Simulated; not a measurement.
# Rh4Hg2Se6, a composed functional: a self-consistent calculation at fixed positions

Program: an electronic-structure code (development build), plane waves with its own PAW datasets. The cell is a known structure type with other elements put in, at an estimated volume. It was generated, and needn't be a real material.

## Input

Lengths are in Å, energies in eV and positions fractional. Keys for the starting density, mixing and convergence are left out.

```yaml
crystal:
  lattice:
    - [7.35181, 0.0, 0.0]
    - [0.0, 7.35181, 0.0]
    - [0.0, 0.0, 5.298462]
  atoms:
    - { symbol: Rh, position: [0.0, 0.0, 0.0] }
    - { symbol: Rh, position: [0.5, 0.0, 0.0] }
    - { symbol: Rh, position: [0.0, 0.5, 0.0] }
    - { symbol: Rh, position: [0.5, 0.5, 0.0] }
    - { symbol: Hg, position: [0.33333, 0.66667, 0.3507] }
    - { symbol: Hg, position: [0.66667, 0.33333, 0.6493] }
    - { symbol: Se, position: [0.8196, 0.1804, 0.2492] }
    - { symbol: Se, position: [0.8196, 0.6392, 0.2492] }
    - { symbol: Se, position: [0.3608, 0.1804, 0.2492] }
    - { symbol: Se, position: [0.1804, 0.8196, 0.7508] }
    - { symbol: Se, position: [0.6392, 0.8196, 0.7508] }
    - { symbol: Se, position: [0.1804, 0.3608, 0.7508] }
kpoints:
  mp_grid: { grid: [3, 3, 4], shift: [0.5, 0.5, 0.5] }
magnetization:
  spin_polarized: false
scf:
  occupations: { method: fermi_dirac, width: 0.0224 }
  lower_state_search: "off"
hamiltonian:
  pseudopotentials: { kind: paw }
  xc: { exchange: r2scan, correlation: pbe }
basis:
  ecutwfc: 500
```

## Result

- Free energy: -86170.0054 eV per cell, -7180.8338 eV per atom (its zero depends on the PAW datasets)
- Energy extrapolated to zero smearing: -86169.9994 eV per cell
- Valence electrons: 204
- k-points at the start of the run: 12
- Spin: not polarised

Electrons near each atom are the smooth valence density's integral over a sphere (radii in Å: Rh 1.40, Hg 1.40, Se 1.40). The spheres may overlap, only waves up to 11 Å⁻¹ are summed, and the values aren't ionic charges.

| Atom | Electrons |
|---|---|
| Rh 1 | 16.13 |
| Rh 2 | 16.57 |
| Rh 3 | 16.57 |
| Rh 4 | 16.00 |
| Hg 5 | 18.55 |
| Hg 6 | 18.55 |
| Se 7 | 15.03 |
| Se 8 | 15.18 |
| Se 9 | 15.18 |
| Se 10 | 15.03 |
| Se 11 | 15.18 |
| Se 12 | 15.18 |

Long-wave Fourier components of the smooth valence density, as its integral over the cell times exp(-iG·r), in electrons:

| h k l | d, Å | Re | Im |
|---|---|---|---|
| 0 1 0 | 7.352 | -12.2 | 0.00 |
| 1 0 0 | 7.352 | -12.2 | 0.00 |
| 0 0 1 | 5.298 | 38.3 | 0.00 |
| 1 1 0 | 5.199 | 7.81 | 0.00 |
| 1 -1 0 | 5.199 | -11.0 | 0.00 |
| 0 1 1 | 4.298 | 3.88 | 0.00 |
| 0 1 -1 | 4.298 | 14.5 | 0.00 |
| 1 0 1 | 4.298 | 14.5 | 0.00 |
| 1 0 -1 | 4.298 | 3.88 | 0.00 |
| 1 1 1 | 3.711 | -17.1 | 0.00 |
| 1 1 -1 | 3.711 | -17.1 | 0.00 |
| 1 -1 1 | 3.711 | 3.27 | 0.00 |
| 1 -1 -1 | 3.711 | 13.6 | 0.00 |
| 0 2 0 | 3.676 | -0.49 | 0.00 |

This state isn't known to be the ground state.
